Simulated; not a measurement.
# Ag4S4C4N4, r2SCAN: a self-consistent calculation at fixed positions

Program: an electronic-structure code (development build), plane waves with its own PAW datasets. The cell is a slab in vacuum. It was generated, and needn't be a real material.

## Input

Lengths are in Å, energies in eV and positions fractional. Keys for the starting density, mixing and convergence are left out.

```yaml
crystal:
  lattice:
    - [6.158836, 0.0, 0.0]
    - [0.200116, -8.520378, 0.0]
    - [0.0, 0.0, 16.07661]
  atoms:
    - { symbol: Ag, position: [0.533144, 0.944634, 0.279637] }
    - { symbol: Ag, position: [0.28904, 0.629183, 0.195169] }
    - { symbol: Ag, position: [0.564122, 0.107179, 0.091244] }
    - { symbol: Ag, position: [0.78671, 0.437202, 0.163578] }
    - { symbol: S, position: [0.756575, 0.223665, 0.277597] }
    - { symbol: S, position: [0.254489, 0.317358, 0.107626] }
    - { symbol: S, position: [0.314478, 0.814532, 0.08087] }
    - { symbol: S, position: [0.828374, 0.723264, 0.251886] }
    - { symbol: C, position: [0.023869, 0.135274, 0.271347] }
    - { symbol: C, position: [0.255571, 0.392827, 0.015804] }
    - { symbol: C, position: [0.076197, 0.914865, 0.090782] }
    - { symbol: C, position: [0.832859, 0.662699, 0.344583] }
    - { symbol: "N", position: [0.200459, 0.089654, 0.266319] }
    - { symbol: "N", position: [0.333683, 0.503437, 0.30788] }
    - { symbol: "N", position: [0.882445, 0.966996, 0.095961] }
    - { symbol: "N", position: [0.747794, 0.554575, 0.055061] }
kpoints:
  mp_grid: { grid: [3, 2, 1], shift: [0.5, 0.5, 0.0] }
magnetization:
  spin_polarized: false
scf:
  occupations: { method: fermi_dirac }
  lower_state_search: "off"
hamiltonian:
  pseudopotentials: { kind: paw }
  xc: r2scan
basis:
  ecutwfc: 500
```

## Result

- Free energy: -36561.0621 eV per cell, -2285.0664 eV per atom (its zero depends on the PAW datasets)
- Energy extrapolated to zero smearing: -36560.8043 eV per cell
- Valence electrons: 136
- k-points at the start of the run: 3
- Spin: not polarised

Electrons near each atom are the smooth valence density's integral over a sphere (radii in Å: Ag 1.40, S 1.32, C 1.06, N 1.02). The spheres may overlap, only waves up to 11 Å⁻¹ are summed, and the values aren't ionic charges.

| Atom | Electrons |
|---|---|
| Ag 1 | 17.81 |
| Ag 2 | 18.04 |
| Ag 3 | 17.82 |
| Ag 4 | 18.06 |
| S 5 | 5.37 |
| S 6 | 5.61 |
| S 7 | 5.56 |
| S 8 | 5.68 |
| C 9 | 4.72 |
| C 10 | 3.51 |
| C 11 | 4.42 |
| C 12 | 3.59 |
| N 13 | 5.34 |
| N 14 | 4.25 |
| N 15 | 5.07 |
| N 16 | 4.29 |

Long-wave Fourier components of the smooth valence density, as its integral over the cell times exp(-iG·r), in electrons:

| h k l | d, Å | Re | Im |
|---|---|---|---|
| 0 0 1 | 16.077 | 47.6 | -103 |
| 0 1 0 | 8.520 | 1.74 | 1.26 |
| 0 0 2 | 8.038 | -40.0 | -47.3 |
| 0 1 1 | 7.528 | 2.33 | -8.46 |
| 0 1 -1 | 7.528 | -7.40 | -6.75 |
| 1 0 0 | 6.157 | -21.6 | 6.88 |
| 0 1 2 | 5.847 | -4.84 | -2.68 |
| 0 1 -2 | 5.847 | 9.44 | -19.2 |
| 1 0 1 | 5.750 | -1.26 | 18.1 |
| 1 0 -1 | 5.750 | -12.2 | -14.3 |
| 0 0 3 | 5.359 | -9.99 | 1.26 |
| 1 1 0 | 5.047 | -5.41 | 3.53 |
| 1 -1 0 | 4.936 | -29.9 | 2.75 |
| 1 0 2 | 4.888 | 9.54 | 4.72 |

This state isn't known to be the ground state.
